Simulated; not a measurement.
# Hf4Au2, HSE06: a self-consistent calculation at fixed positions

Program: an electronic-structure code (development build), plane waves with its own PAW datasets. The cell is a crystal's, with a point defect. It was generated, and needn't be a real material.

## Input

Lengths are in Å, energies in eV and positions fractional. Keys for the starting density, mixing and convergence are left out.

```yaml
crystal:
  lattice:
    - [0.06525, 6.543015, -0.236479]
    - [3.24697, 0.032625, -0.042487]
    - [1.716106, 1.86443, -6.196947]
  atoms:
    - { symbol: Hf, position: [0.153934, 0.269885, 0.315747] }
    - { symbol: Hf, position: [0.666259, 0.406085, 0.27844] }
    - { symbol: Hf, position: [0.338039, 0.676156, 0.669699] }
    - { symbol: Au, position: [0.791364, 0.625486, 0.637837] }
    - { symbol: Au, position: [0.969261, 0.010475, 0.02106] }
    - { symbol: Hf, position: [0.491443, 0.94748, 0.980706] }
kpoints:
  mp_grid: { grid: [2, 4, 2], shift: [0, 0, 0] }
magnetization:
  spin_polarized: false
scf:
  occupations: { method: fermi_dirac }
hamiltonian:
  pseudopotentials: { kind: paw }
  xc: hse06
basis:
  ecutwfc: 420
```

## Result

The hybrid ran on the mesh above. Its free energy and density were then corrected to a 3×6×3 mesh, by adding the change that a PBE run showed between the two meshes.

- Free energy: -89190.9614 eV per cell, -14865.1602 eV per atom (its zero depends on the PAW datasets)
- Valence electrons: 142
- k-points at the start of the run: 12
- Spin: not polarised

Electrons near each atom are the smooth valence density's integral over a sphere (radii in Å: Hf 1.40, Au 1.40). The spheres may overlap, only waves up to 11 Å⁻¹ are summed, and the values aren't ionic charges.

| Atom | Electrons |
|---|---|
| Hf 1 | 23.83 |
| Hf 2 | 24.00 |
| Hf 3 | 23.85 |
| Au 4 | 17.89 |
| Au 5 | 17.99 |
| Hf 6 | 24.06 |

Long-wave Fourier components of the smooth valence density, as its integral over the cell times exp(-iG·r), in electrons:

| h k l | d, Å | Re | Im |
|---|---|---|---|
| 1 0 0 | 6.200 | -13.2 | -0.61 |
| 0 0 1 | 6.104 | 4.18 | -10.4 |
| 1 0 1 | 5.278 | 0.84 | -7.52 |
| 1 0 -1 | 3.785 | -12.9 | 15.5 |
| 2 0 1 | 3.211 | -5.07 | 4.45 |
| 1 0 2 | 3.171 | 5.45 | 4.73 |
| 0 1 1 | 3.156 | -5.46 | 3.99 |
| 0 1 0 | 3.118 | -4.58 | 1.92 |
| 2 0 0 | 3.100 | -4.60 | -3.42 |
| 0 0 2 | 3.052 | -11.0 | -6.60 |
| 1 1 1 | 2.926 | -10.5 | 6.56 |
| 1 -1 0 | 2.868 | 3.14 | 6.37 |
| 1 -1 -1 | 2.711 | 1.95 | 21.5 |
| 1 1 0 | 2.709 | 2.58 | -25.7 |

This state isn't known to be the ground state.
